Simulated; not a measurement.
# ZnC6N6, r2SCAN: a self-consistent calculation at fixed positions

Program: an electronic-structure code (development build), plane waves with its own PAW datasets. The system is an isolated atom, molecule or cluster in a periodic box.

## Input

Lengths are in Å, energies in eV and positions fractional. Keys for the starting density, mixing and convergence are left out.

```yaml
crystal:
  lattice:
    - [15.894405, 0.0, 0.0]
    - [0.0, 15.894405, 0.0]
    - [0.0, 0.0, 15.894405]
  atoms:
    - { symbol: Zn, position: [0.5, 0.5, 0.5] }
    - { symbol: C, position: [0.618082083, 0.5, 0.5] }
    - { symbol: "N", position: [0.691063737, 0.5, 0.5] }
    - { symbol: C, position: [0.5, 0.618082083, 0.5] }
    - { symbol: "N", position: [0.5, 0.691063737, 0.5] }
    - { symbol: C, position: [0.381917917, 0.5, 0.5] }
    - { symbol: "N", position: [0.308936263, 0.5, 0.5] }
    - { symbol: C, position: [0.5, 0.381917917, 0.5] }
    - { symbol: "N", position: [0.5, 0.308936263, 0.5] }
    - { symbol: C, position: [0.5, 0.5, 0.618082083] }
    - { symbol: "N", position: [0.5, 0.5, 0.691063737] }
    - { symbol: C, position: [0.5, 0.5, 0.381917917] }
    - { symbol: "N", position: [0.5, 0.5, 0.308936263] }
kpoints:
  mp_grid: { grid: [1, 1, 1], shift: [0.0, 0.0, 0.0] }
magnetization:
  spin_polarized: false
scf:
  occupations: { method: fermi_dirac, width: 0.015 }
  lower_state_search: "off"
hamiltonian:
  pseudopotentials: { kind: paw }
  xc: r2scan
basis:
  ecutwfc: 500
```

## Result

- Free energy: -7125.1503 eV per cell, -548.0885 eV per atom (its zero depends on the PAW datasets)
- Energy extrapolated to zero smearing: -7125.1503 eV per cell
- Valence electrons: 66
- k-points at the start of the run: 1
- Spin: not polarised

Electrons near each atom are the smooth valence density's integral over a sphere (radii in Å: Zn 1.40, C 1.06, N 1.02). The spheres may overlap, only waves up to 11 Å⁻¹ are summed, and the values aren't ionic charges.

| Atom | Electrons |
|---|---|
| Zn 1 | 13.22 |
| C 2 | 4.61 |
| N 3 | 5.17 |
| C 4 | 4.61 |
| N 5 | 5.17 |
| C 6 | 4.61 |
| N 7 | 5.17 |
| C 8 | 4.61 |
| N 9 | 5.17 |
| C 10 | 4.61 |
| N 11 | 5.17 |
| C 12 | 4.61 |
| N 13 | 5.17 |

Long-wave Fourier components of the smooth valence density, as its integral over the cell times exp(-iG·r), in electrons:

| h k l | d, Å | Re | Im |
|---|---|---|---|
| 0 0 1 | 15.894 | -56.3 | 0.00 |
| 0 1 0 | 15.894 | -56.3 | 0.00 |
| 1 0 0 | 15.894 | -56.3 | 0.00 |
| 0 1 1 | 11.239 | 46.9 | 0.00 |
| 0 1 -1 | 11.239 | 46.9 | 0.00 |
| 1 0 1 | 11.239 | 46.9 | 0.00 |
| 1 0 -1 | 11.239 | 46.9 | 0.00 |
| 1 1 0 | 11.239 | 46.9 | 0.00 |
| 1 -1 0 | 11.239 | 46.9 | 0.00 |
| 1 1 1 | 9.177 | -37.9 | 0.00 |
| 1 1 -1 | 9.177 | -37.9 | 0.00 |
| 1 -1 1 | 9.177 | -37.9 | 0.00 |
| 1 -1 -1 | 9.177 | -37.9 | 0.00 |
| 0 0 2 | 7.947 | 38.1 | 0.00 |

This state isn't known to be the ground state.
